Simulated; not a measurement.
# Ni2Ag4O4, PBE +U: a self-consistent calculation at fixed positions

Program: an electronic-structure code (development build), plane waves with its own PAW datasets. The cell matches entry 1509683 of the Crystallography Open Database, at 1.001 times its volume per atom.

## Input

Lengths are in Å, energies in eV and positions fractional. Keys for the starting density, mixing and convergence are left out.

```yaml
crystal:
  lattice:
    - [0.0, 1.68589111, 16.02475777]
    - [-1.46002335, -0.84294555, 16.02475777]
    - [1.46002335, -0.84294555, 16.02475777]
  atoms:
    - { symbol: Ni, position: [0.0, 0.0, 0.0] }
    - { symbol: Ni, position: [0.5, 0.5, 0.5] }
    - { symbol: Ag, position: [0.106975, 0.106975, 0.106975] }
    - { symbol: Ag, position: [0.606975, 0.606975, 0.606975] }
    - { symbol: Ag, position: [0.393025, 0.393025, 0.393025] }
    - { symbol: Ag, position: [0.893025, 0.893025, 0.893025] }
    - { symbol: O, position: [0.187945, 0.187945, 0.187945] }
    - { symbol: O, position: [0.687945, 0.687945, 0.687945] }
    - { symbol: O, position: [0.312055, 0.312055, 0.312055] }
    - { symbol: O, position: [0.812055, 0.812055, 0.812055] }
kpoints:
  mp_grid: { grid: [7, 7, 7], shift: [0.5, 0.5, 0.5] }
magnetization:
  spin_polarized: true
scf:
  occupations: { method: gaussian, width: 0.0175 }
hamiltonian:
  pseudopotentials: { kind: paw }
  xc: pbe
  hubbard:
    projectors: all-electron-ortho-atomic
    sites: [{ species: Ni, l: d, u_eff: 5.85 }]
basis:
  ecutwfc: 420
```

## Result

- Free energy: -44301.2196 eV per cell, -4430.1220 eV per atom (its zero depends on the PAW datasets)
- Energy extrapolated to zero smearing: -44301.2188 eV per cell
- Valence electrons: 136
- k-points at the start of the run: 44
- Spin: collinear
- Total spin moment of the cell: about 2.4 μB

Electrons near each atom are the smooth valence density's integral over a sphere (radii in Å: Ni 1.38, Ag 1.40, O 0.95). The spheres may overlap, only waves up to 11 Å⁻¹ are summed, and the values aren't ionic charges. The spin moments are the program's own, from other spheres that don't overlap.

| Atom | Electrons | Spin moment, μB |
|---|---|---|
| Ni 1 | 18.26 | 1.39 |
| Ni 2 | 18.26 | 1.39 |
| Ag 3 | 18.03 | -0.01 |
| Ag 4 | 18.03 | -0.01 |
| Ag 5 | 18.03 | -0.01 |
| Ag 6 | 18.03 | -0.01 |
| O 7 | 5.63 | -0.13 |
| O 8 | 5.63 | -0.13 |
| O 9 | 5.63 | -0.13 |
| O 10 | 5.63 | -0.13 |

Long-wave Fourier components of the smooth valence density, as its integral over the cell times exp(-iG·r), in electrons:

| h k l | d, Å | Re | Im |
|---|---|---|---|
| 2 2 2 | 8.012 | 5.57 | 0.00 |
| 4 4 4 | 4.006 | 17.1 | 0.00 |
| 6 6 6 | 2.671 | 54.1 | 0.00 |
| 0 1 1 | 2.515 | 23.3 | 0.00 |
| 1 0 1 | 2.515 | 23.3 | 0.00 |
| 1 1 0 | 2.515 | 23.3 | 0.00 |
| 2 1 1 | 2.475 | -14.1 | 0.00 |
| 1 2 1 | 2.475 | -14.1 | 0.00 |
| 1 1 2 | 2.475 | -14.1 | 0.00 |
| 3 3 2 | 2.331 | 33.8 | 0.00 |
| 3 2 3 | 2.331 | 33.8 | 0.00 |
| 2 3 3 | 2.331 | 33.8 | 0.00 |
| 4 3 3 | 2.238 | 67.8 | 0.00 |
| 3 4 3 | 2.238 | 67.8 | 0.00 |

This state isn't known to be the ground state.
